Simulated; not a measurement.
# V4Ge4O12, PBE +U: a self-consistent calculation at fixed positions

Program: an electronic-structure code (development build), plane waves with its own PAW datasets. The cell is a known structure type with other elements put in, at an estimated volume. It was generated, and needn't be a real material.

## Input

Lengths are in Å, energies in eV and positions fractional. Keys for the starting density, mixing and convergence are left out.

```yaml
crystal:
  lattice:
    - [2.57905386, 4.46704886, 0.0]
    - [-2.57905386, 4.46704886, 0.0]
    - [0.0, -5.95606582, 11.27470351]
  atoms:
    - { symbol: V, position: [0.0, 0.0, 0.0] }
    - { symbol: V, position: [0.0, 0.0, 0.5] }
    - { symbol: V, position: [0.5, 0.5, 0.25] }
    - { symbol: V, position: [0.5, 0.5, 0.75] }
    - { symbol: Ge, position: [0.25, 0.25, 0.375] }
    - { symbol: Ge, position: [0.25, 0.25, 0.875] }
    - { symbol: Ge, position: [0.75, 0.75, 0.125] }
    - { symbol: Ge, position: [0.75, 0.75, 0.625] }
    - { symbol: O, position: [0.5243, 0.9757, 0.375] }
    - { symbol: O, position: [0.5243, 0.9757, 0.875] }
    - { symbol: O, position: [0.25, 0.5243, 0.375] }
    - { symbol: O, position: [0.25, 0.5243, 0.875] }
    - { symbol: O, position: [0.9757, 0.25, 0.375] }
    - { symbol: O, position: [0.9757, 0.25, 0.875] }
    - { symbol: O, position: [0.4757, 0.0243, 0.125] }
    - { symbol: O, position: [0.4757, 0.0243, 0.625] }
    - { symbol: O, position: [0.75, 0.4757, 0.125] }
    - { symbol: O, position: [0.75, 0.4757, 0.625] }
    - { symbol: O, position: [0.0243, 0.75, 0.125] }
    - { symbol: O, position: [0.0243, 0.75, 0.625] }
kpoints:
  mp_grid: { grid: [4, 4, 2], shift: [0.0, 0.0, 0.0] }
magnetization:
  spin_polarized: true
scf:
  occupations: { method: fermi_dirac }
hamiltonian:
  pseudopotentials: { kind: paw }
  xc: pbe
  hubbard:
    projectors: all-electron-ortho-atomic
    sites: [{ species: V, l: d, u_eff: 6.63 }]
total_charge: 1
basis:
  ecutwfc: 420
```

## Result

- Free energy: -35602.3062 eV per cell, -1780.1153 eV per atom (its zero depends on the PAW datasets)
- Energy extrapolated to zero smearing: -35602.1859 eV per cell
- Valence electrons: 179
- k-points at the start of the run: 20 (the crystal's symmetry wasn't imposed)
- Spin: collinear
- Total spin moment of the cell: about 11.0 μB

Electrons near each atom are the smooth valence density's integral over a sphere (radii in Å: V 1.40, Ge 1.40, O 0.95). The spheres may overlap, only waves up to 11 Å⁻¹ are summed, and the values aren't ionic charges. The spin moments are the program's own, from other spheres that don't overlap.

| Atom | Electrons | Spin moment, μB |
|---|---|---|
| V 1 | 11.49 | 2.44 |
| V 2 | 11.49 | 2.44 |
| V 3 | 11.49 | 2.44 |
| V 4 | 11.49 | 2.44 |
| Ge 5 | 19.10 | -0.01 |
| Ge 6 | 19.10 | -0.01 |
| Ge 7 | 19.10 | -0.01 |
| Ge 8 | 19.10 | -0.01 |
| O 9 | 6.15 | -0.05 |
| O 10 | 6.15 | -0.05 |
| O 11 | 6.15 | -0.05 |
| O 12 | 6.15 | -0.05 |
| O 13 | 6.15 | -0.05 |
| O 14 | 6.15 | -0.05 |
| O 15 | 6.15 | -0.05 |
| O 16 | 6.15 | -0.05 |
| O 17 | 6.15 | -0.05 |
| O 18 | 6.15 | -0.05 |
| O 19 | 6.15 | -0.05 |
| O 20 | 6.15 | -0.05 |

Long-wave Fourier components of the smooth valence density, as its integral over the cell times exp(-iG·r), in electrons:

| h k l | d, Å | Re | Im |
|---|---|---|---|
| 0 1 -2 | 3.950 | -18.9 | 0.00 |
| 1 0 -2 | 3.950 | -18.9 | 0.00 |
| 1 1 0 | 3.950 | -18.9 | 0.00 |
| 0 1 2 | 3.071 | 84.9 | 0.00 |
| 1 0 2 | 3.071 | 84.9 | 0.00 |
| 1 1 -4 | 3.071 | 84.9 | 0.00 |
| 0 0 4 | 2.819 | -58.2 | 0.00 |
| 1 -1 0 | 2.579 | 43.8 | 0.00 |
| 1 2 -2 | 2.579 | 43.8 | 0.00 |
| 2 1 -2 | 2.579 | 43.8 | 0.00 |
| 1 -1 2 | 2.345 | -34.0 | 0.00 |
| 1 -1 -2 | 2.345 | 34.0 | 0.00 |
| 1 2 -4 | 2.345 | 34.0 | 0.00 |
| 2 1 -4 | 2.345 | -34.0 | 0.00 |

This state isn't known to be the ground state.
